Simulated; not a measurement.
# HgO2K2, PBE: a self-consistent calculation at fixed positions

Program: an electronic-structure code (development build), plane waves with its own PAW datasets. The cell is disordered. It was generated, and needn't be a real material.

## Input

Lengths are in Å, energies in eV and positions fractional. Keys for the starting density, mixing and convergence are left out.

```yaml
crystal:
  lattice:
    - [4.63635, 0.550169, -0.876823]
    - [0.47405, 5.116529, 0.221855]
    - [-0.229115, 1.180603, 5.050393]
  atoms:
    - { symbol: Hg, position: [0.179948, 0.290465, 0.779118] }
    - { symbol: O, position: [0.439328, 0.380441, 0.120326] }
    - { symbol: O, position: [0.664693, 0.084028, 0.962588] }
    - { symbol: K, position: [0.91493, 0.537081, 0.175603] }
    - { symbol: K, position: [0.504659, 0.910712, 0.506648] }
kpoints:
  mp_grid: { grid: [4, 4, 4], shift: [0.0, 0.5, 0.5] }
magnetization:
  spin_polarized: false
scf:
  occupations: { method: fermi_dirac }
  lower_state_search: "off"
hamiltonian:
  pseudopotentials: { kind: paw }
  xc: pbe
basis:
  ecutwfc: 420
```

## Result

- Free energy: -18020.1862 eV per cell, -3604.0372 eV per atom (its zero depends on the PAW datasets)
- Energy extrapolated to zero smearing: -18020.1106 eV per cell
- Valence electrons: 50
- k-points at the start of the run: 32
- Spin: not polarised

Electrons near each atom are the smooth valence density's integral over a sphere (radii in Å: Hg 1.40, O 0.95, K 1.40). The spheres may overlap, only waves up to 11 Å⁻¹ are summed, and the values aren't ionic charges.

| Atom | Electrons |
|---|---|
| Hg 1 | 18.65 |
| O 2 | 5.45 |
| O 3 | 5.39 |
| K 4 | 7.95 |
| K 5 | 7.86 |

Long-wave Fourier components of the smooth valence density, as the integral over the cell of the density times exp(-iG·r), in electrons:

| h k l | d, Å | Re | Im |
|---|---|---|---|
| 0 0 1 | 4.831 | 8.53 | 7.82 |
| 0 1 0 | 4.785 | -4.35 | -17.2 |
| 1 0 0 | 4.494 | -1.78 | -8.12 |
| 0 1 1 | 4.108 | 6.73 | -4.73 |
| 1 0 -1 | 3.830 | -9.99 | -2.26 |
| 1 1 0 | 3.815 | -23.4 | 1.99 |
| 1 1 1 | 3.036 | 4.33 | -0.51 |
| 1 -1 -1 | 3.028 | 16.4 | -10.7 |
| 0 1 -1 | 2.965 | -16.8 | -13.0 |
| 1 1 -1 | 2.954 | -1.48 | 17.7 |
| 1 0 1 | 2.929 | 13.9 | 5.01 |
| 1 -1 0 | 2.915 | 1.93 | 7.86 |
| 0 1 2 | 2.496 | 13.9 | 15.7 |
| 0 2 1 | 2.477 | -3.02 | -15.9 |

This state isn't known to be the ground state.
